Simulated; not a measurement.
# NiNd, PBEsol: a self-consistent calculation at fixed positions

Program: an electronic-structure code (development build), plane waves with its own PAW datasets. The cell is a known structure type with other elements put in, then strained and with its atoms displaced. It was generated, and needn't be a real material.

## Input

Lengths are in Å, energies in eV and positions fractional. Keys for the starting density, mixing and convergence are left out.

```yaml
crystal:
  lattice:
    - [3.02133, 0.025274, -0.039337]
    - [0.025274, 3.083156, -0.066464]
    - [-0.04138, -0.069915, 3.367407]
  atoms:
    - { symbol: Ni, position: [0.516373, 0.440438, 0.498959], spin: 2, spin_axis: [0.44069, -0.01498, 0.89753] }
    - { symbol: Nd, position: [0.012627, 0.981548, 0.992423], spin: 3, spin_axis: [0.45355, 0.02208, -0.89096] }
kpoints:
  mp_grid: { grid: [6, 6, 5], shift: [0.0, 0.0, 0.5] }
magnetization:
  noncollinear: true
  spin_orbit: false
scf:
  occupations: { method: gaussian, width: 0.1283 }
hamiltonian:
  pseudopotentials: { kind: paw }
  xc: pbesol
basis:
  ecutwfc: 420
```

## Result

- Free energy: -13040.5470 eV per cell, -6520.2735 eV per atom (its zero depends on the PAW datasets)
- Energy extrapolated to zero smearing: -13040.5206 eV per cell
- Valence electrons: 32
- k-points at the start of the run: 92
- Spin: spinor wavefunctions
- Total spin moment of the cell: about (1.4, 0.1, -3.0) μB

Electrons near each atom are the smooth valence density's integral over a sphere (radii in Å: Ni 1.38, Nd 1.40). The spheres may overlap, only waves up to 11 Å⁻¹ are summed, and the values aren't ionic charges. The spin moments are the program's own, under a smooth weight round each atom that overlaps its neighbours', so an atom can show some of a neighbour's spin and they needn't add up to the total.

| Atom | Electrons | Spin moment (x, y, z), μB |
|---|---|---|
| Ni 1 | 17.96 | -0.03, 0.00, 0.07 |
| Nd 2 | 12.05 | 1.24, 0.07, -2.68 |

Long-wave Fourier components of the smooth valence density, as the integral over the cell of the density times exp(-iG·r), in electrons:

| h k l | d, Å | Re | Im |
|---|---|---|---|
| 0 0 1 | 3.364 | -6.83 | 0.27 |
| 0 1 0 | 3.081 | -6.09 | -4.27 |
| 1 0 0 | 3.020 | -6.99 | 0.88 |
| 0 1 -1 | 2.321 | 15.3 | 4.52 |
| 1 0 -1 | 2.276 | 15.6 | -1.79 |
| 0 1 1 | 2.226 | 14.5 | 4.88 |
| 1 0 1 | 2.220 | 15.3 | -1.22 |
| 1 1 0 | 2.174 | 14.5 | 3.14 |
| 1 -1 0 | 2.140 | 13.4 | -5.78 |
| 1 1 -1 | 1.867 | -6.87 | -2.60 |
| 1 -1 1 | 1.815 | -6.16 | 3.98 |
| 1 -1 -1 | 1.796 | -6.14 | 3.85 |
| 1 1 1 | 1.788 | -6.79 | -2.39 |
| 0 0 2 | 1.682 | 10.6 | 0.28 |

This state isn't known to be the ground state. An open f shell has many self-consistent states, and a run often ends in a higher one.
